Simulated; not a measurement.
# Ba2ZrMoO6, PBE: a self-consistent calculation at fixed positions

Program: an electronic-structure code (development build), plane waves with its own PAW datasets. The cell is a known structure type with other elements put in, then strained and with its atoms displaced. It was generated, and needn't be a real material.

## Input

Lengths are in Å, energies in eV and positions fractional. Keys for the starting density, mixing and convergence are left out.

```yaml
crystal:
  lattice:
    - [-0.007413, 4.222677, 4.168242]
    - [4.075534, 0.036093, 4.124735]
    - [4.086675, 4.190311, 0.024952]
  atoms:
    - { symbol: Ba, position: [0.245418, 0.241789, 0.260183] }
    - { symbol: Ba, position: [0.746544, 0.750784, 0.752905] }
    - { symbol: Zr, position: [0.006963, 0.97541, 0.013998] }
    - { symbol: Mo, position: [0.493919, 0.509991, 0.491387] }
    - { symbol: O, position: [0.734191, 0.291625, 0.240883] }
    - { symbol: O, position: [0.288551, 0.720609, 0.272198] }
    - { symbol: O, position: [0.272621, 0.737235, 0.720347] }
    - { symbol: O, position: [0.740547, 0.279392, 0.72782] }
    - { symbol: O, position: [0.279601, 0.270824, 0.727583] }
    - { symbol: O, position: [0.733362, 0.733369, 0.250998] }
kpoints:
  mp_grid: { grid: [4, 4, 4], shift: [0.5, 0.5, 0.0] }
magnetization:
  spin_polarized: false
scf:
  occupations: { method: fermi_dirac }
  lower_state_search: "off"
hamiltonian:
  pseudopotentials: { kind: paw }
  xc: pbe
basis:
  ecutwfc: 420
```

## Result

- Free energy: -24454.8275 eV per cell, -2445.4828 eV per atom (its zero depends on the PAW datasets)
- Energy extrapolated to zero smearing: -24454.7730 eV per cell
- Valence electrons: 82
- k-points at the start of the run: 32
- Spin: not polarised

Electrons near each atom are the smooth valence density's integral over a sphere (radii in Å: Ba 1.40, Zr 1.40, Mo 1.40, O 0.95). The spheres may overlap, only waves up to 11 Å⁻¹ are summed, and the values aren't ionic charges.

| Atom | Electrons |
|---|---|
| Ba 1 | 7.40 |
| Ba 2 | 7.40 |
| Zr 3 | 10.11 |
| Mo 4 | 14.28 |
| O 5 | 5.74 |
| O 6 | 5.83 |
| O 7 | 5.78 |
| O 8 | 5.68 |
| O 9 | 5.74 |
| O 10 | 5.76 |

Long-wave Fourier components of the smooth valence density, as its integral over the cell times exp(-iG·r), in electrons:

| h k l | d, Å | Re | Im |
|---|---|---|---|
| 1 0 0 | 4.806 | -6.43 | -0.45 |
| 1 1 1 | 4.795 | -6.50 | -0.01 |
| 0 0 1 | 4.758 | -5.25 | -1.39 |
| 0 1 0 | 4.740 | -6.80 | 2.07 |
| 1 0 1 | 4.188 | 17.6 | 2.30 |
| 1 1 0 | 4.134 | 17.5 | -1.48 |
| 0 1 1 | 4.085 | 17.5 | 0.88 |
| 2 1 1 | 2.966 | 11.9 | 2.34 |
| 1 1 2 | 2.926 | 11.1 | 0.39 |
| 1 -1 0 | 2.923 | 11.5 | -0.44 |
| 0 1 -1 | 2.918 | 10.8 | -0.22 |
| 1 0 -1 | 2.912 | 11.1 | 1.95 |
| 1 2 1 | 2.899 | 11.2 | 0.85 |
| 2 0 1 | 2.528 | -1.19 | -2.37 |

This state isn't known to be the ground state.
